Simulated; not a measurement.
# Sb12Ti8Cu4, PBE: a self-consistent calculation at fixed positions

Program: an electronic-structure code (development build), plane waves with its own PAW datasets. The cell is a slab in vacuum. It was generated, and needn't be a real material.

## Input

Lengths are in Å, energies in eV and positions fractional. Keys for the starting density, mixing and convergence are left out.

```yaml
crystal:
  lattice:
    - [8.682519, 0.0, 0.0]
    - [0.003588, -3.948432, 0.0]
    - [0.0, 0.0, 29.713931]
  atoms:
    - { symbol: Sb, position: [0.403657, 0.469235, 0.029002] }
    - { symbol: Sb, position: [0.413627, 0.515869, 0.168204] }
    - { symbol: Sb, position: [0.406922, 0.547758, 0.294929] }
    - { symbol: Sb, position: [0.400929, 0.455967, 0.438463] }
    - { symbol: Sb, position: [0.620497, 0.054931, 0.101717] }
    - { symbol: Sb, position: [0.583488, 0.976758, 0.236992] }
    - { symbol: Sb, position: [0.612175, 0.006322, 0.362231] }
    - { symbol: Sb, position: [0.64707, 0.012086, 0.495269] }
    - { symbol: Ti, position: [0.700008, 0.488569, 0.03402], spin: 1.0 }
    - { symbol: Ti, position: [0.734572, 0.477846, 0.165696], spin: 1.0 }
    - { symbol: Ti, position: [0.743796, 0.456696, 0.311267], spin: 1.0 }
    - { symbol: Ti, position: [0.762655, 0.424864, 0.433264], spin: 1.0 }
    - { symbol: Ti, position: [0.298918, 0.97005, 0.109244], spin: 1.0 }
    - { symbol: Ti, position: [0.273174, 0.961322, 0.228257], spin: 1.0 }
    - { symbol: Ti, position: [0.321733, 0.035937, 0.371049], spin: 1.0 }
    - { symbol: Ti, position: [0.263232, 0.952458, 0.501023], spin: 1.0 }
    - { symbol: Sb, position: [0.000983, 0.505852, 0.106251] }
    - { symbol: Sb, position: [0.037403, 0.523867, 0.230752] }
    - { symbol: Sb, position: [0.029269, 0.470902, 0.374672] }
    - { symbol: Sb, position: [0.020433, 0.47104, 0.504251] }
    - { symbol: Cu, position: [0.005462, 0.963386, 0.027967], spin: 1.0 }
    - { symbol: Cu, position: [0.014132, 0.989806, 0.178126], spin: 1.0 }
    - { symbol: Cu, position: [0.044457, 0.976821, 0.302063], spin: 1.0 }
    - { symbol: Cu, position: [0.031064, 0.023615, 0.432127], spin: 1.0 }
kpoints:
  mp_grid: { grid: [2, 5, 1], shift: [0.0, 0.5, 0.0] }
magnetization:
  spin_polarized: true
scf:
  occupations: { method: cold, width: 0.0785 }
hamiltonian:
  pseudopotentials: { kind: paw }
  xc: pbe
basis:
  ecutwfc: 420
```

## Result

- Free energy: -124307.3428 eV per cell, -5179.4726 eV per atom (its zero depends on the PAW datasets)
- Energy extrapolated to zero smearing: -124307.3427 eV per cell
- Valence electrons: 352
- k-points at the start of the run: 6
- Spin: collinear

Electrons near each atom are the smooth valence density's integral over a sphere (radii in Å: Sb 1.40, Ti 1.40, Cu 1.40). The spheres may overlap, only waves up to 11 Å⁻¹ are summed, and the values aren't ionic charges. The spin moments are the program's own, from other spheres that don't overlap.

| Atom | Electrons | Spin moment, μB |
|---|---|---|
| Sb 1 | 13.06 | -0.02 |
| Sb 2 | 13.26 | 0.01 |
| Sb 3 | 13.15 | -0.01 |
| Sb 4 | 13.13 | -0.02 |
| Sb 5 | 13.20 | -0.01 |
| Sb 6 | 13.14 | 0.00 |
| Sb 7 | 13.31 | -0.01 |
| Sb 8 | 13.03 | 0.00 |
| Ti 9 | 10.63 | 0.44 |
| Ti 10 | 10.67 | -0.24 |
| Ti 11 | 10.64 | 0.20 |
| Ti 12 | 10.66 | 0.16 |
| Ti 13 | 10.62 | -0.10 |
| Ti 14 | 10.90 | -0.04 |
| Ti 15 | 10.78 | 0.17 |
| Ti 16 | 10.56 | 0.85 |
| Sb 17 | 12.98 | 0.01 |
| Sb 18 | 13.23 | 0.00 |
| Sb 19 | 13.13 | 0.01 |
| Sb 20 | 13.06 | -0.04 |
| Cu 21 | 18.00 | 0.01 |
| Cu 22 | 18.56 | 0.00 |
| Cu 23 | 18.24 | 0.01 |
| Cu 24 | 18.50 | 0.03 |

Long-wave Fourier components of the smooth valence density, as its integral over the cell times exp(-iG·r), in electrons:

| h k l | d, Å | Re | Im |
|---|---|---|---|
| 0 0 1 | 29.714 | -22.7 | -208 |
| 0 0 2 | 14.857 | 19.9 | -1.59 |
| 0 0 3 | 9.905 | -22.3 | -59.9 |
| 1 0 0 | 8.682 | 24.8 | -11.6 |
| 1 0 1 | 8.334 | -16.6 | -5.99 |
| 1 0 -1 | 8.334 | 2.04 | 18.0 |
| 1 0 2 | 7.496 | 7.48 | 9.64 |
| 1 0 -2 | 7.496 | 3.42 | 5.14 |
| 0 0 4 | 7.428 | 23.6 | 4.60 |
| 1 0 3 | 6.529 | 2.92 | 1.98 |
| 1 0 -3 | 6.529 | -14.8 | 8.48 |
| 0 0 5 | 5.943 | -3.31 | -29.8 |
| 1 0 4 | 5.644 | 12.4 | 1.10 |
| 1 0 -4 | 5.644 | -0.54 | -16.6 |

This state isn't known to be the ground state.
